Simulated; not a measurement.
# CH4, r2SCAN: a self-consistent calculation at fixed positions

Program: an electronic-structure code (development build), plane waves with its own PAW datasets. The system is an isolated atom, molecule or cluster in a periodic box.

## Input

Lengths are in Å, energies in eV and positions fractional. Keys for the starting density, mixing and convergence are left out.

```yaml
crystal:
  lattice:
    - [9.229867, 0.0, 0.0]
    - [0.0, 9.296749, 0.0]
    - [0.0, 0.0, 9.307055]
  atoms:
    - { symbol: C, position: [0.502259591, 0.515082633, 0.494208252] }
    - { symbol: H, position: [0.583084021, 0.48521793, 0.413458259] }
    - { symbol: H, position: [0.416915979, 0.586083391, 0.444965687] }
    - { symbol: H, position: [0.547224697, 0.567334291, 0.586541741] }
    - { symbol: H, position: [0.449777598, 0.413916609, 0.531566541] }
kpoints:
  mp_grid: { grid: [1, 1, 1], shift: [0.0, 0.0, 0.0] }
magnetization:
  spin_polarized: false
scf:
  occupations: { method: fixed }
  lower_state_search: "off"
hamiltonian:
  pseudopotentials: { kind: paw }
  xc: r2scan
basis:
  ecutwfc: 500
```

## Result

- Free energy: -316.6444 eV per cell, -63.3289 eV per atom (its zero depends on the PAW datasets)
- Valence electrons: 8
- k-points at the start of the run: 1
- Spin: not polarised

Electrons near each atom are the smooth valence density's integral over a sphere (radii in Å: C 1.06, H 0.66). The spheres may overlap, only waves up to 11 Å⁻¹ are summed, and the values aren't ionic charges.

| Atom | Electrons |
|---|---|
| C 1 | 4.56 |
| H 2 | 0.87 |
| H 3 | 0.83 |
| H 4 | 0.90 |
| H 5 | 0.85 |

Long-wave Fourier components of the smooth valence density, as its integral over the cell times exp(-iG·r), in electrons:

| h k l | d, Å | Re | Im |
|---|---|---|---|
| 0 0 1 | 9.307 | -7.27 | -0.28 |
| 0 1 0 | 9.297 | -7.24 | 0.66 |
| 1 0 0 | 9.230 | -7.26 | 0.04 |
| 0 1 1 | 6.577 | 6.61 | -0.30 |
| 0 1 -1 | 6.577 | 6.55 | -0.85 |
| 1 0 1 | 6.554 | 6.62 | 0.22 |
| 1 0 -1 | 6.554 | 6.61 | -0.17 |
| 1 1 0 | 6.550 | 6.60 | -0.69 |
| 1 -1 0 | 6.550 | 6.57 | 0.48 |
| 1 1 1 | 5.356 | -6.05 | 0.19 |
| 1 1 -1 | 5.356 | -5.97 | 0.90 |
| 1 -1 1 | 5.356 | -5.99 | -0.52 |
| 1 -1 -1 | 5.356 | -5.99 | -0.42 |
| 0 0 2 | 4.654 | 5.45 | 0.44 |

This state isn't known to be the ground state.
